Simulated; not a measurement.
# Yb2Cu2As2, PBE: a self-consistent calculation at fixed positions

Program: an electronic-structure code (development build), plane waves with its own PAW datasets. The cell is a known structure type with other elements put in, at an estimated volume. It was generated, and needn't be a real material.

## Input

Lengths are in Å, energies in eV and positions fractional. Keys for the starting density, mixing and convergence are left out.

```yaml
crystal:
  lattice:
    - [2.13839846, 3.70380938, 0.0]
    - [-2.13839846, 3.70380938, 0.0]
    - [0.0, 0.0, 7.40414019]
  atoms:
    - { symbol: Yb, position: [0.0, 0.0, 0.0] }
    - { symbol: Yb, position: [0.0, 0.0, 0.5] }
    - { symbol: Cu, position: [0.3333, 0.3334, 0.25] }
    - { symbol: Cu, position: [0.6666, 0.6667, 0.75] }
    - { symbol: As, position: [0.3333, 0.3334, 0.75] }
    - { symbol: As, position: [0.6666, 0.6667, 0.25] }
kpoints:
  mp_grid: { grid: [5, 5, 3], shift: [0.0, 0.0, 0.0] }
magnetization:
  spin_polarized: true
  magnetic_field: 269.34
scf:
  occupations: { method: fermi_dirac }
hamiltonian:
  pseudopotentials: { kind: paw }
  xc: pbe
basis:
  ecutwfc: 420
```

## Result

- Free energy: -50557.4532 eV per cell, -8426.2422 eV per atom (its zero depends on the PAW datasets)
- Energy extrapolated to zero smearing: -50557.3627 eV per cell
- Valence electrons: 116
- k-points at the start of the run: 18
- Spin: collinear
- Total spin moment of the cell: about 0.1 μB

Electrons near each atom are the smooth valence density's integral over a sphere (radii in Å: Yb 1.40, Cu 1.40, As 1.40). The spheres may overlap, only waves up to 11 Å⁻¹ are summed, and the values aren't ionic charges. The spin moments are the program's own, from other spheres that don't overlap.

| Atom | Electrons | Spin moment, μB |
|---|---|---|
| Yb 1 | 22.05 | 0.05 |
| Yb 2 | 22.05 | 0.05 |
| Cu 3 | 18.61 | 0.00 |
| Cu 4 | 18.61 | 0.00 |
| As 5 | 14.25 | 0.00 |
| As 6 | 14.25 | 0.00 |

Long-wave Fourier components of the smooth valence density, as its integral over the cell times exp(-iG·r), in electrons:

| h k l | d, Å | Re | Im |
|---|---|---|---|
| 0 1 0 | 3.704 | 9.41 | 0.01 |
| 1 0 0 | 3.704 | 9.41 | -0.01 |
| 1 1 0 | 3.704 | 9.43 | 0.00 |
| 0 0 2 | 3.702 | -17.7 | 0.00 |
| 0 1 1 | 3.312 | -7.71 | 0.00 |
| 0 1 -1 | 3.312 | 7.71 | 0.00 |
| 1 0 1 | 3.312 | -7.71 | 0.00 |
| 1 0 -1 | 3.312 | 7.71 | 0.00 |
| 1 1 1 | 3.312 | 7.71 | 0.00 |
| 1 1 -1 | 3.312 | -7.71 | 0.00 |
| 0 1 2 | 2.618 | 52.8 | -0.01 |
| 0 1 -2 | 2.618 | 52.8 | -0.01 |
| 1 0 2 | 2.618 | 52.8 | 0.01 |
| 1 0 -2 | 2.618 | 52.8 | 0.01 |

This state isn't known to be the ground state.
